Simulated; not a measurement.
# Ho4Au4Ge4, PBE: a self-consistent calculation at fixed positions

Program: an electronic-structure code (development build), plane waves with its own PAW datasets. The cell matches entry 1510163 of the Crystallography Open Database, at 0.988 times its volume per atom.

## Input

Lengths are in Å, energies in eV and positions fractional. Keys for the starting density, mixing and convergence are left out.

```yaml
crystal:
  lattice:
    - [2.19198819, 3.7966371, 0.0]
    - [6.57596457, -3.7966371, 0.0]
    - [0.0, 0.0, 7.20462339]
  atoms:
    - { symbol: Ho, position: [0.0, 0.0, 0.9628], spin: 4.0 }
    - { symbol: Ho, position: [0.5, 0.5, 0.9628], spin: 4.0 }
    - { symbol: Ho, position: [0.0, 0.0, 0.4628], spin: 4.0 }
    - { symbol: Ho, position: [0.5, 0.5, 0.4628], spin: 4.0 }
    - { symbol: Au, position: [0.0, 0.3333, 0.25] }
    - { symbol: Au, position: [0.5, 0.8333, 0.25] }
    - { symbol: Au, position: [0.49995, 0.16665, 0.75] }
    - { symbol: Au, position: [0.99995, 0.66665, 0.75] }
    - { symbol: Ge, position: [0.0, 0.3333, 0.6705] }
    - { symbol: Ge, position: [0.5, 0.8333, 0.6705] }
    - { symbol: Ge, position: [0.49995, 0.16665, 0.1705] }
    - { symbol: Ge, position: [0.99995, 0.66665, 0.1705] }
kpoints:
  mp_grid: { grid: [4, 3, 3], shift: [0.5, 0.5, 0.5] }
magnetization:
  spin_polarized: true
scf:
  occupations: { method: methfessel_paxton, width: 0.0164 }
hamiltonian:
  pseudopotentials: { kind: paw }
  xc: pbe
basis:
  ecutwfc: 420
```

## Result

- Free energy: -115063.7049 eV per cell, -9588.6421 eV per atom (its zero depends on the PAW datasets)
- Energy extrapolated to zero smearing: -115063.7049 eV per cell
- Valence electrons: 216
- k-points at the start of the run: 18 (the crystal's symmetry wasn't imposed)
- Spin: collinear

Electrons near each atom are the smooth valence density's integral over a sphere (radii in Å: Ho 1.40, Au 1.40, Ge 1.40). The spheres may overlap, only waves up to 11 Å⁻¹ are summed, and the values aren't ionic charges. The spin moments are the program's own, from other spheres that don't overlap.

| Atom | Electrons | Spin moment, μB |
|---|---|---|
| Ho 1 | 18.93 | 3.63 |
| Ho 2 | 18.93 | 3.63 |
| Ho 3 | 18.93 | 3.62 |
| Ho 4 | 18.93 | 3.62 |
| Au 5 | 18.09 | 0.01 |
| Au 6 | 18.09 | 0.01 |
| Au 7 | 18.09 | 0.01 |
| Au 8 | 18.09 | 0.01 |
| Ge 9 | 13.17 | 0.00 |
| Ge 10 | 13.17 | 0.00 |
| Ge 11 | 13.17 | 0.00 |
| Ge 12 | 13.17 | 0.00 |

Long-wave Fourier components of the smooth valence density, as its integral over the cell times exp(-iG·r), in electrons:

| h k l | d, Å | Re | Im |
|---|---|---|---|
| 1 -1 0 | 3.797 | 12.4 | 0.00 |
| 0 2 0 | 3.797 | 12.3 | -0.02 |
| 1 1 0 | 3.797 | 12.3 | -0.02 |
| 0 0 2 | 3.602 | -22.8 | -8.62 |
| 1 -1 1 | 3.359 | 13.1 | -17.2 |
| 1 -1 -1 | 3.359 | -13.1 | -17.2 |
| 0 2 1 | 3.359 | 13.1 | -17.2 |
| 0 2 -1 | 3.359 | -13.1 | -17.2 |
| 1 1 1 | 3.359 | -13.1 | 17.2 |
| 1 1 -1 | 3.359 | 13.1 | 17.2 |
| 1 -1 2 | 2.613 | 73.3 | 36.9 |
| 1 -1 -2 | 2.613 | 73.3 | -36.9 |
| 0 2 2 | 2.613 | 73.3 | 36.9 |
| 0 2 -2 | 2.613 | 73.3 | -36.9 |

This state isn't known to be the ground state. An open f shell has many self-consistent states, and a run often ends in a higher one.
